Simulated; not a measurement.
# Na6Mo2O6N2, r2SCAN: a self-consistent calculation at fixed positions

Program: an electronic-structure code (development build), plane waves with its own PAW datasets. The cell is a slab in vacuum. It was generated, and needn't be a real material.

## Input

Lengths are in Å, energies in eV and positions fractional. Keys for the starting density, mixing and convergence are left out.

```yaml
crystal:
  lattice:
    - [6.40909, 0.0, 0.0]
    - [0.013494, -6.991427, 0.0]
    - [0.0, 0.0, 17.723963]
  atoms:
    - { symbol: Na, position: [0.289701, 0.249147, 0.263172] }
    - { symbol: Na, position: [0.663546, 0.253463, 0.10688] }
    - { symbol: Na, position: [0.310431, 0.775783, 0.258017] }
    - { symbol: Na, position: [0.641734, 0.747861, 0.102286] }
    - { symbol: Mo, position: [0.780194, 0.001096, 0.270955] }
    - { symbol: Mo, position: [0.165662, 0.497464, 0.111295] }
    - { symbol: O, position: [0.675013, 0.217099, 0.234267] }
    - { symbol: O, position: [0.295794, 0.293073, 0.075767] }
    - { symbol: O, position: [0.669057, 0.797002, 0.234007] }
    - { symbol: O, position: [0.308741, 0.696493, 0.07128] }
    - { symbol: Na, position: [0.802781, 0.505725, 0.261227] }
    - { symbol: Na, position: [0.156628, 0.001895, 0.101105] }
    - { symbol: "N", position: [0.143291, 0.501733, 0.208362] }
    - { symbol: "N", position: [0.832403, 0.018614, 0.049264] }
    - { symbol: O, position: [0.077059, 0.013027, 0.234718] }
    - { symbol: O, position: [0.882759, 0.501825, 0.074687] }
kpoints:
  mp_grid: { grid: [3, 3, 1], shift: [0.5, 0.0, 0.0] }
magnetization:
  spin_polarized: false
scf:
  occupations: { method: fermi_dirac }
  lower_state_search: "off"
hamiltonian:
  pseudopotentials: { kind: paw }
  xc: r2scan
basis:
  ecutwfc: 500
```

## Result

- Free energy: -23047.5317 eV per cell, -1440.4707 eV per atom (its zero depends on the PAW datasets)
- Energy extrapolated to zero smearing: -23047.3259 eV per cell
- Valence electrons: 128
- k-points at the start of the run: 5
- Spin: not polarised

Electrons near each atom are the smooth valence density's integral over a sphere (radii in Å: Na 1.40, Mo 1.40, O 0.95, N 1.02). The spheres may overlap, only waves up to 11 Å⁻¹ are summed, and the values aren't ionic charges.

| Atom | Electrons |
|---|---|
| Na 1 | 8.41 |
| Na 2 | 8.44 |
| Na 3 | 8.35 |
| Na 4 | 8.38 |
| Mo 5 | 13.52 |
| Mo 6 | 14.14 |
| O 7 | 5.74 |
| O 8 | 5.75 |
| O 9 | 5.80 |
| O 10 | 5.72 |
| Na 11 | 8.36 |
| Na 12 | 8.39 |
| N 13 | 5.08 |
| N 14 | 4.32 |
| O 15 | 5.60 |
| O 16 | 5.62 |

Long-wave Fourier components of the smooth valence density, as its integral over the cell times exp(-iG·r), in electrons:

| h k l | d, Å | Re | Im |
|---|---|---|---|
| 0 0 1 | 17.724 | 52.2 | -96.9 |
| 0 0 2 | 8.862 | -35.3 | -53.4 |
| 0 1 0 | 6.991 | 0.46 | -1.36 |
| 0 1 1 | 6.504 | -9.30 | -3.64 |
| 0 1 -1 | 6.504 | -7.03 | 2.92 |
| 1 0 0 | 6.409 | 6.81 | 1.03 |
| 1 0 1 | 6.027 | 7.24 | -10.7 |
| 1 0 -1 | 6.027 | 0.91 | -2.01 |
| 0 0 3 | 5.908 | -8.00 | 1.03 |
| 0 1 2 | 5.489 | -10.2 | 11.8 |
| 0 1 -2 | 5.489 | -9.24 | -10.6 |
| 1 0 2 | 5.193 | -8.72 | -11.8 |
| 1 0 -2 | 5.193 | 8.56 | -4.18 |
| 1 1 0 | 4.729 | -1.95 | 8.11 |

This state isn't known to be the ground state.
